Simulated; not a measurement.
# ZrB2, PBE: a self-consistent calculation at fixed positions

Program: an electronic-structure code (development build), plane waves with its own PAW datasets. The cell matches entry 1510857 of the Crystallography Open Database, at 1.036 times its volume per atom.

## Input

Lengths are in Å, energies in eV and positions fractional. Keys for the starting density, mixing and convergence are left out.

```yaml
crystal:
  lattice:
    - [3.20787865, 0.0, 0.0]
    - [-1.60393933, 2.77810387, 0.0]
    - [0.0, 0.0, 3.57521618]
  atoms:
    - { symbol: Zr, position: [0.0, 0.0, 0.0] }
    - { symbol: B, position: [0.3333, 0.6667, 0.5] }
    - { symbol: B, position: [0.6666, 0.3333, 0.5] }
kpoints:
  mp_grid: { grid: [6, 6, 5], shift: [0.0, 0.0, 0.5] }
magnetization:
  spin_polarized: false
scf:
  occupations: { method: gaussian, width: 0.1339 }
  lower_state_search: "off"
hamiltonian:
  pseudopotentials: { kind: paw }
  xc: pbe
basis:
  ecutwfc: 420
```

## Result

- Free energy: -4498.6956 eV per cell, -1499.5652 eV per atom (its zero depends on the PAW datasets)
- Energy extrapolated to zero smearing: -4498.6935 eV per cell
- Valence electrons: 18
- k-points at the start of the run: 39
- Spin: not polarised

Electrons near each atom are the smooth valence density's integral over a sphere (radii in Å: Zr 1.40, B 1.15). The spheres may overlap, only waves up to 11 Å⁻¹ are summed, and the values aren't ionic charges.

| Atom | Electrons |
|---|---|
| Zr 1 | 10.29 |
| B 2 | 3.14 |
| B 3 | 3.14 |

Long-wave Fourier components of the smooth valence density, as its integral over the cell times exp(-iG·r), in electrons:

| h k l | d, Å | Re | Im |
|---|---|---|---|
| 0 0 1 | 3.575 | 3.66 | 0.00 |
| 1 0 0 | 2.778 | 4.10 | 0.00 |
| 1 -1 0 | 2.778 | 4.10 | 0.00 |
| 0 1 0 | 2.778 | 4.11 | 0.00 |
| 1 0 1 | 2.194 | 4.45 | 0.00 |
| 1 0 -1 | 2.194 | 4.45 | 0.00 |
| 1 -1 1 | 2.194 | 4.45 | 0.00 |
| 1 -1 -1 | 2.194 | 4.45 | 0.00 |
| 0 1 1 | 2.194 | 4.45 | 0.00 |
| 0 1 -1 | 2.194 | 4.45 | 0.00 |
| 0 0 2 | 1.788 | 3.01 | 0.00 |
| 2 -1 0 | 1.604 | 1.99 | 0.00 |
| 1 1 0 | 1.604 | 1.99 | 0.00 |
| 1 -2 0 | 1.604 | 1.99 | 0.00 |

This state isn't known to be the ground state.
